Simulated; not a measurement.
# CrV2O6, LDA +U: a self-consistent calculation at fixed positions

Program: an electronic-structure code (development build), plane waves with its own PAW datasets. The cell is a known structure type with other elements put in, at an estimated volume. It was generated, and needn't be a real material.

## Input

Lengths are in Å, energies in eV and positions fractional. Keys for the starting density, mixing and convergence are left out.

```yaml
crystal:
  lattice:
    - [0.0, 3.57993424, 0.0]
    - [4.72290118, -1.78996712, 0.0]
    - [2.48372778, 0.0, -6.28920362]
  atoms:
    - { symbol: Cr, position: [0.0, 0.0, 0.0] }
    - { symbol: V, position: [0.8148, 0.6126, 0.6554] }
    - { symbol: V, position: [0.2022, 0.3874, 0.3446] }
    - { symbol: O, position: [0.673, 0.308, 0.89] }
    - { symbol: O, position: [0.365, 0.692, 0.11] }
    - { symbol: O, position: [0.978, 0.93, 0.723] }
    - { symbol: O, position: [0.048, 0.07, 0.277] }
    - { symbol: O, position: [0.708, 0.384, 0.436] }
    - { symbol: O, position: [0.324, 0.616, 0.564] }
kpoints:
  mp_grid: { grid: [5, 4, 3], shift: [0.0, 0.5, 0.5] }
magnetization:
  spin_polarized: false
scf:
  occupations: { method: fermi_dirac }
  lower_state_search: "off"
hamiltonian:
  pseudopotentials: { kind: paw }
  xc: lda
  hubbard:
    projectors: all-electron-ortho-atomic
    sites: [{ species: Cr, l: d, u_eff: 5.93 }]
basis:
  ecutwfc: 420
```

## Result

- Free energy: -12373.8218 eV per cell, -1374.8691 eV per atom (its zero depends on the PAW datasets)
- Energy extrapolated to zero smearing: -12373.8212 eV per cell
- Valence electrons: 76
- k-points at the start of the run: 30
- Spin: not polarised

Electrons near each atom are the smooth valence density's integral over a sphere (radii in Å: Cr 1.40, V 1.40, O 0.95). The spheres may overlap, only waves up to 11 Å⁻¹ are summed, and the values aren't ionic charges.

| Atom | Electrons |
|---|---|
| Cr 1 | 13.15 |
| V 2 | 13.95 |
| V 3 | 13.95 |
| O 4 | 5.65 |
| O 5 | 5.65 |
| O 6 | 5.65 |
| O 7 | 5.65 |
| O 8 | 5.69 |
| O 9 | 5.69 |

Eigenvalues of the Hubbard occupation matrices (for one spin):

- Cr 1 3d: 0.05 0.10 0.17 0.94 0.98

Long-wave Fourier components of the smooth valence density, as its integral over the cell times exp(-iG·r), in electrons:

| h k l | d, Å | Re | Im |
|---|---|---|---|
| 0 0 1 | 6.289 | -3.86 | 0.00 |
| 0 1 1 | 4.449 | 10.7 | 0.00 |
| 0 1 0 | 4.393 | -6.14 | 0.00 |
| 1 0 0 | 3.315 | 16.2 | -0.07 |
| 1 -1 0 | 3.315 | 16.2 | -0.07 |
| 0 1 2 | 3.166 | 25.4 | 0.00 |
| 0 0 2 | 3.145 | 2.58 | 0.00 |
| 1 0 1 | 3.116 | -12.5 | 1.56 |
| 1 -1 -1 | 3.116 | -12.5 | 1.56 |
| 0 1 -1 | 3.105 | 28.6 | 0.00 |
| 1 0 -1 | 2.778 | 18.7 | -0.58 |
| 1 -1 1 | 2.778 | 18.7 | -0.58 |
| 1 0 2 | 2.458 | -1.88 | 1.53 |
| 1 -1 -2 | 2.458 | -1.88 | 1.53 |

This state isn't known to be the ground state.
